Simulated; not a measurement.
# Zn6Sb4, PBE with spin-orbit coupling: a self-consistent calculation at fixed positions

Program: an electronic-structure code (development build), plane waves with its own PAW datasets. The cell is a known structure type with other elements put in, then strained and with its atoms displaced. It was generated, and needn't be a real material.

## Input

Lengths are in Å, energies in eV and positions fractional. Keys for the starting density, mixing and convergence are left out.

```yaml
crystal:
  lattice:
    - [6.320103, -0.037366, -0.026973]
    - [-0.037366, 6.294875, 0.059452]
    - [-0.026973, 0.059452, 6.222768]
  atoms:
    - { symbol: Zn, position: [0.99381, 0.506133, 0.470524] }
    - { symbol: Zn, position: [0.035879, 0.486887, 0.030436] }
    - { symbol: Zn, position: [0.527786, 0.988251, 0.494437] }
    - { symbol: Zn, position: [0.991149, 0.029382, 0.503354] }
    - { symbol: Zn, position: [0.523436, 0.043828, 0.988778] }
    - { symbol: Zn, position: [0.540446, 0.470225, 0.993062] }
    - { symbol: Sb, position: [0.250907, 0.228606, 0.225892] }
    - { symbol: Sb, position: [0.247866, 0.724651, 0.743864] }
    - { symbol: Sb, position: [0.740689, 0.757376, 0.243047] }
    - { symbol: Sb, position: [0.765811, 0.22108, 0.735301] }
kpoints:
  mp_grid: { grid: [3, 3, 3], shift: [0.5, 0.0, 0.0] }
magnetization:
  noncollinear: true
  spin_orbit: true
scf:
  occupations: { method: fermi_dirac }
hamiltonian:
  pseudopotentials: { kind: paw_fr }
  xc: pbe
basis:
  ecutwfc: 420
```

## Result

- Free energy: -45859.9077 eV per cell, -4585.9908 eV per atom (its zero depends on the PAW datasets)
- Energy extrapolated to zero smearing: -45859.8640 eV per cell
- Valence electrons: 132
- k-points at the start of the run: 14
- Spin: spinor wavefunctions, with every site's spin moment under 0.01 μB

Electrons near each atom are the smooth valence density's integral over a sphere (radii in Å: Zn 1.40, Sb 1.40). The spheres may overlap, only waves up to 11 Å⁻¹ are summed, and the values aren't ionic charges.

| Atom | Electrons |
|---|---|
| Zn 1 | 11.17 |
| Zn 2 | 11.27 |
| Zn 3 | 11.26 |
| Zn 4 | 11.29 |
| Zn 5 | 11.33 |
| Zn 6 | 11.19 |
| Sb 7 | 13.27 |
| Sb 8 | 13.12 |
| Sb 9 | 13.21 |
| Sb 10 | 13.35 |

Long-wave Fourier components of the smooth valence density, as its integral over the cell times exp(-iG·r), in electrons:

| h k l | d, Å | Re | Im |
|---|---|---|---|
| 1 0 0 | 6.320 | 0.96 | 4.68 |
| 0 1 0 | 6.294 | 2.23 | -6.42 |
| 0 0 1 | 6.222 | 0.78 | -2.84 |
| 1 -1 0 | 4.486 | -19.8 | 6.02 |
| 0 1 1 | 4.467 | -19.3 | -3.22 |
| 1 0 -1 | 4.452 | -19.5 | -0.56 |
| 1 1 0 | 4.434 | -18.9 | 5.90 |
| 1 0 1 | 4.415 | -20.1 | -4.94 |
| 0 1 -1 | 4.383 | -19.9 | -7.23 |
| 1 -1 -1 | 3.673 | 6.91 | 30.2 |
| 1 1 1 | 3.623 | -6.34 | 48.5 |
| 1 -1 1 | 3.606 | -1.07 | -42.9 |
| 1 1 -1 | 3.598 | 1.58 | -39.6 |
| 2 0 0 | 3.160 | 12.1 | -11.3 |

This state isn't known to be the ground state.
